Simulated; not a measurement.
# Nd4In2S10, PBE: a self-consistent calculation at fixed positions

Program: an electronic-structure code (development build), plane waves with its own PAW datasets. The cell is a known structure type with other elements put in, then strained and with its atoms displaced. It was generated, and needn't be a real material.

## Input

Lengths are in Å, energies in eV and positions fractional. Keys for the starting density, mixing and convergence are left out.

```yaml
crystal:
  lattice:
    - [7.826615, 0.007986, 0.018496]
    - [0.011526, 11.507962, 0.060072]
    - [0.009346, 0.02103, 3.86562]
  atoms:
    - { symbol: Nd, position: [0.478803, 0.149988, 0.498286] }
    - { symbol: Nd, position: [0.532646, 0.818347, 0.508981] }
    - { symbol: Nd, position: [0.939338, 0.338093, 0.541928] }
    - { symbol: Nd, position: [0.022371, 0.678672, 0.518085] }
    - { symbol: In, position: [0.998518, 0.992265, 0.951998] }
    - { symbol: In, position: [0.472564, 0.493449, 0.044406] }
    - { symbol: S, position: [0.786791, 0.079034, 0.492616] }
    - { symbol: S, position: [0.203034, 0.91532, 0.505263] }
    - { symbol: S, position: [0.338369, 0.409153, 0.515176] }
    - { symbol: S, position: [0.662792, 0.565236, 0.518691] }
    - { symbol: S, position: [0.140668, 0.201446, 0.987537] }
    - { symbol: S, position: [0.820438, 0.780065, 0.950691] }
    - { symbol: S, position: [0.642389, 0.299624, 0.036535] }
    - { symbol: S, position: [0.304366, 0.70909, 0.003124] }
    - { symbol: S, position: [0.504509, 0.999737, 0.048364] }
    - { symbol: S, position: [0.971218, 0.494042, 0.027551] }
kpoints:
  mp_grid: { grid: [3, 2, 5], shift: [0.0, 0.0, 0.5] }
magnetization:
  spin_polarized: false
scf:
  occupations: { method: fermi_dirac }
  lower_state_search: "off"
hamiltonian:
  pseudopotentials: { kind: paw }
  xc: pbe
basis:
  ecutwfc: 420
```

## Result

- Free energy: -49554.7696 eV per cell, -3097.1731 eV per atom (its zero depends on the PAW datasets)
- Energy extrapolated to zero smearing: -49553.6587 eV per cell
- Valence electrons: 142
- k-points at the start of the run: 16
- Spin: not polarised

Electrons near each atom are the smooth valence density's integral over a sphere (radii in Å: Nd 1.40, In 1.40, S 1.32). The spheres may overlap, only waves up to 11 Å⁻¹ are summed, and the values aren't ionic charges.

| Atom | Electrons |
|---|---|
| Nd 1 | 11.63 |
| Nd 2 | 11.48 |
| Nd 3 | 11.48 |
| Nd 4 | 11.50 |
| In 5 | 11.34 |
| In 6 | 11.62 |
| S 7 | 5.32 |
| S 8 | 5.30 |
| S 9 | 5.40 |
| S 10 | 5.30 |
| S 11 | 5.24 |
| S 12 | 5.38 |
| S 13 | 5.34 |
| S 14 | 5.31 |
| S 15 | 5.46 |
| S 16 | 5.39 |

Long-wave Fourier components of the smooth valence density, as its integral over the cell times exp(-iG·r), in electrons:

| h k l | d, Å | Re | Im |
|---|---|---|---|
| 0 1 0 | 11.507 | 0.05 | 1.43 |
| 1 0 0 | 7.827 | -2.84 | 2.81 |
| 1 1 0 | 6.478 | 2.69 | 1.28 |
| 1 -1 0 | 6.466 | -2.49 | -2.72 |
| 0 2 0 | 5.754 | 2.76 | 1.90 |
| 1 2 0 | 4.640 | -3.69 | -0.09 |
| 1 -2 0 | 4.631 | -1.66 | -2.27 |
| 2 0 0 | 3.913 | 38.8 | 4.19 |
| 0 0 1 | 3.865 | -9.21 | 3.27 |
| 0 3 0 | 3.836 | 0.60 | -9.37 |
| 2 1 0 | 3.707 | 4.58 | -7.37 |
| 2 -1 0 | 3.703 | -5.00 | -5.67 |
| 0 1 1 | 3.676 | -2.37 | 2.00 |
| 0 1 -1 | 3.652 | 0.49 | -4.03 |

This state isn't known to be the ground state.
